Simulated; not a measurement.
# Cs2Co2Cl6, a composed functional: a self-consistent calculation at fixed positions

Program: an electronic-structure code (development build), plane waves with its own PAW datasets. The cell is disordered. It was generated, and needn't be a real material.

## Input

Lengths are in Å, energies in eV and positions fractional. Keys for the starting density, mixing and convergence are left out.

```yaml
crystal:
  lattice:
    - [6.847703, 0.80162, -1.817752]
    - [-1.22906, 5.398012, -0.888943]
    - [1.177017, 0.918151, 6.836863]
  atoms:
    - { symbol: Cs, position: [0.532654, 0.82775, 0.17003] }
    - { symbol: Cs, position: [0.795012, 0.03883, 0.692075] }
    - { symbol: Co, position: [0.902996, 0.561999, 0.961124] }
    - { symbol: Co, position: [0.231619, 0.329826, 0.655418] }
    - { symbol: Cl, position: [0.389596, 0.304942, 0.987257] }
    - { symbol: Cl, position: [0.828994, 0.51871, 0.438601] }
    - { symbol: Cl, position: [0.287227, 0.773307, 0.572468] }
    - { symbol: Cl, position: [0.481861, 0.346683, 0.413629] }
    - { symbol: Cl, position: [0.119632, 0.045464, 0.05636] }
    - { symbol: Cl, position: [0.092462, 0.684362, 0.274893] }
kpoints:
  mp_grid: { grid: [3, 3, 3], shift: [0.0, 0.5, 0.0] }
magnetization:
  spin_polarized: false
scf:
  occupations: { method: fermi_dirac }
  lower_state_search: "off"
hamiltonian:
  pseudopotentials: { kind: paw }
  xc: { exchange: { rpw86: 0.11, pbe: 0.89 }, correlation: pbe }
basis:
  ecutwfc: 420
```

## Result

- Free energy: -28097.5807 eV per cell, -2809.7581 eV per atom (its zero depends on the PAW datasets)
- Energy extrapolated to zero smearing: -28097.2430 eV per cell
- Valence electrons: 94
- k-points at the start of the run: 14
- Spin: not polarised

Electrons near each atom are the smooth valence density's integral over a sphere (radii in Å: Cs 1.40, Co 1.39, Cl 1.28). The spheres may overlap, only waves up to 11 Å⁻¹ are summed, and the values aren't ionic charges.

| Atom | Electrons |
|---|---|
| Cs 1 | 6.71 |
| Cs 2 | 6.69 |
| Co 3 | 15.88 |
| Co 4 | 15.87 |
| Cl 5 | 6.18 |
| Cl 6 | 6.15 |
| Cl 7 | 6.16 |
| Cl 8 | 6.17 |
| Cl 9 | 6.13 |
| Cl 10 | 6.15 |

Long-wave Fourier components of the smooth valence density, as its integral over the cell times exp(-iG·r), in electrons:

| h k l | d, Å | Re | Im |
|---|---|---|---|
| 1 0 0 | 7.095 | 10.1 | -11.4 |
| 0 0 1 | 6.962 | 1.84 | 6.78 |
| 0 1 0 | 5.582 | -19.4 | -3.71 |
| 1 0 -1 | 5.173 | 4.03 | 3.42 |
| 1 0 1 | 4.788 | 16.0 | 15.2 |
| 1 -1 0 | 4.537 | 3.87 | -9.55 |
| 0 1 -1 | 4.513 | -14.7 | 9.26 |
| 1 1 0 | 4.251 | -22.1 | 6.51 |
| 0 1 1 | 4.213 | 14.1 | 4.11 |
| 1 -1 1 | 3.815 | -13.5 | -4.16 |
| 1 1 -1 | 3.801 | -4.74 | 1.89 |
| 1 -1 -1 | 3.788 | 7.80 | -21.0 |
| 2 0 0 | 3.548 | -7.16 | 12.8 |
| 0 0 2 | 3.481 | 12.7 | -9.51 |

This state isn't known to be the ground state.
